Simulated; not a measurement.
# Pd2Sn2, r2SCAN: a self-consistent calculation at fixed positions

Program: an electronic-structure code (development build), plane waves with its own PAW datasets. The cell is a known structure type with other elements put in, then strained and with its atoms displaced. It was generated, and needn't be a real material.

## Input

Lengths are in Å, energies in eV and positions fractional. Keys for the starting density, mixing and convergence are left out.

```yaml
crystal:
  lattice:
    - [4.196134, -0.051234, 0.070011]
    - [-2.142437, 3.687777, -0.036107]
    - [0.089445, -0.001625, 5.379932]
  atoms:
    - { symbol: Pd, position: [0.965023, 0.987266, 0.964421] }
    - { symbol: Pd, position: [0.942264, 0.91453, 0.524118] }
    - { symbol: Sn, position: [0.349477, 0.609019, 0.250666] }
    - { symbol: Sn, position: [0.644189, 0.398514, 0.739848] }
kpoints:
  mp_grid: { grid: [5, 5, 4], shift: [0.5, 0.0, 0.5] }
magnetization:
  spin_polarized: false
scf:
  occupations: { method: fermi_dirac, width: 0.0126 }
  lower_state_search: "off"
hamiltonian:
  pseudopotentials: { kind: paw }
  xc: r2scan
basis:
  ecutwfc: 500
```

## Result

- Free energy: -26048.4841 eV per cell, -6512.1210 eV per atom (its zero depends on the PAW datasets)
- Energy extrapolated to zero smearing: -26048.4838 eV per cell
- Valence electrons: 64
- k-points at the start of the run: 50
- Spin: not polarised

Electrons near each atom are the smooth valence density's integral over a sphere (radii in Å: Pd 1.40, Sn 1.40). The spheres may overlap, only waves up to 11 Å⁻¹ are summed, and the values aren't ionic charges.

| Atom | Electrons |
|---|---|
| Pd 1 | 17.60 |
| Pd 2 | 17.76 |
| Sn 3 | 12.22 |
| Sn 4 | 12.60 |

Long-wave Fourier components of the smooth valence density, as its integral over the cell times exp(-iG·r), in electrons:

| h k l | d, Å | Re | Im |
|---|---|---|---|
| 0 0 1 | 5.378 | -0.98 | 5.80 |
| 1 -1 0 | 3.678 | 26.1 | -0.50 |
| 0 1 0 | 3.661 | 9.86 | 8.32 |
| 1 0 0 | 3.601 | 14.0 | 7.40 |
| 1 -1 1 | 3.078 | 16.4 | 9.30 |
| 1 0 1 | 3.033 | -13.6 | 1.92 |
| 0 1 1 | 3.026 | 10.8 | -0.88 |
| 0 1 -1 | 3.026 | -6.95 | -8.72 |
| 1 -1 -1 | 2.995 | -16.2 | -0.93 |
| 1 0 -1 | 2.954 | 14.6 | -5.88 |
| 0 0 2 | 2.689 | 5.00 | 0.53 |
| 1 -1 2 | 2.201 | 14.0 | 0.69 |
| 1 0 2 | 2.185 | 22.5 | 6.29 |
| 0 1 2 | 2.167 | 23.8 | 6.47 |

This state isn't known to be the ground state.
